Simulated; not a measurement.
# C4H6, r2SCAN: a self-consistent calculation at fixed positions

Program: an electronic-structure code (development build), plane waves with its own PAW datasets. The cell is strained, with displaced atoms. It was generated, and needn't be a real material.

## Input

Lengths are in Å, energies in eV and positions fractional. Keys for the starting density, mixing and convergence are left out.

```yaml
crystal:
  lattice:
    - [3.611151, 3.153761, -0.009466]
    - [3.592082, -3.132614, -0.079163]
    - [0.836287, -0.040905, -3.991997]
  atoms:
    - { symbol: C, position: [0.062727, 0.082286, 0.919657] }
    - { symbol: C, position: [0.910676, 0.931264, 0.128974] }
    - { symbol: C, position: [0.2828, 0.273483, 0.714884] }
    - { symbol: C, position: [0.702483, 0.735163, 0.290363] }
    - { symbol: H, position: [0.266865, 0.282061, 0.431448] }
    - { symbol: H, position: [0.744956, 0.727328, 0.560617] }
    - { symbol: H, position: [0.470511, 0.217912, 0.753334] }
    - { symbol: H, position: [0.768968, 0.506466, 0.214215] }
    - { symbol: H, position: [0.516141, 0.790702, 0.238651] }
    - { symbol: H, position: [0.213174, 0.488041, 0.792792] }
kpoints:
  mp_grid: { grid: [4, 4, 5], shift: [0.0, 0.0, 0.5] }
magnetization:
  spin_polarized: false
scf:
  occupations: { method: fermi_dirac, width: 0.127 }
  lower_state_search: "off"
hamiltonian:
  pseudopotentials: { kind: paw }
  xc: r2scan
basis:
  ecutwfc: 500
```

## Result

- Free energy: -1100.0536 eV per cell, -110.0054 eV per atom (its zero depends on the PAW datasets)
- Energy extrapolated to zero smearing: -1100.0536 eV per cell
- Valence electrons: 22
- k-points at the start of the run: 42
- Spin: not polarised

Electrons near each atom are the smooth valence density's integral over a sphere (radii in Å: C 1.06, H 0.66). The spheres may overlap, only waves up to 11 Å⁻¹ are summed, and the values aren't ionic charges.

| Atom | Electrons |
|---|---|
| C 1 | 4.45 |
| C 2 | 4.55 |
| C 3 | 4.66 |
| C 4 | 4.72 |
| H 5 | 0.79 |
| H 6 | 0.81 |
| H 7 | 1.10 |
| H 8 | 0.77 |
| H 9 | 1.08 |
| H 10 | 0.84 |

Long-wave Fourier components of the smooth valence density, as its integral over the cell times exp(-iG·r), in electrons:

| h k l | d, Å | Re | Im |
|---|---|---|---|
| 1 0 0 | 4.711 | 2.64 | 0.35 |
| 0 1 0 | 4.662 | 3.39 | -0.25 |
| 0 0 1 | 3.981 | 2.20 | -0.72 |
| 1 1 0 | 3.516 | -4.01 | 0.08 |
| 0 1 1 | 3.300 | 10.9 | -1.19 |
| 1 0 1 | 3.254 | 11.1 | -0.13 |
| 1 -1 0 | 3.143 | 10.8 | 0.96 |
| 1 1 1 | 2.975 | 2.45 | -0.60 |
| 1 0 -1 | 2.864 | -2.86 | 0.14 |
| 0 1 -1 | 2.813 | -3.12 | 0.30 |
| 1 -1 -1 | 2.494 | 0.27 | 0.69 |
| 1 -1 1 | 2.441 | 1.54 | -0.05 |
| 1 1 -1 | 2.390 | 5.14 | 0.15 |
| 2 0 0 | 2.355 | -1.95 | 0.11 |

This state isn't known to be the ground state.
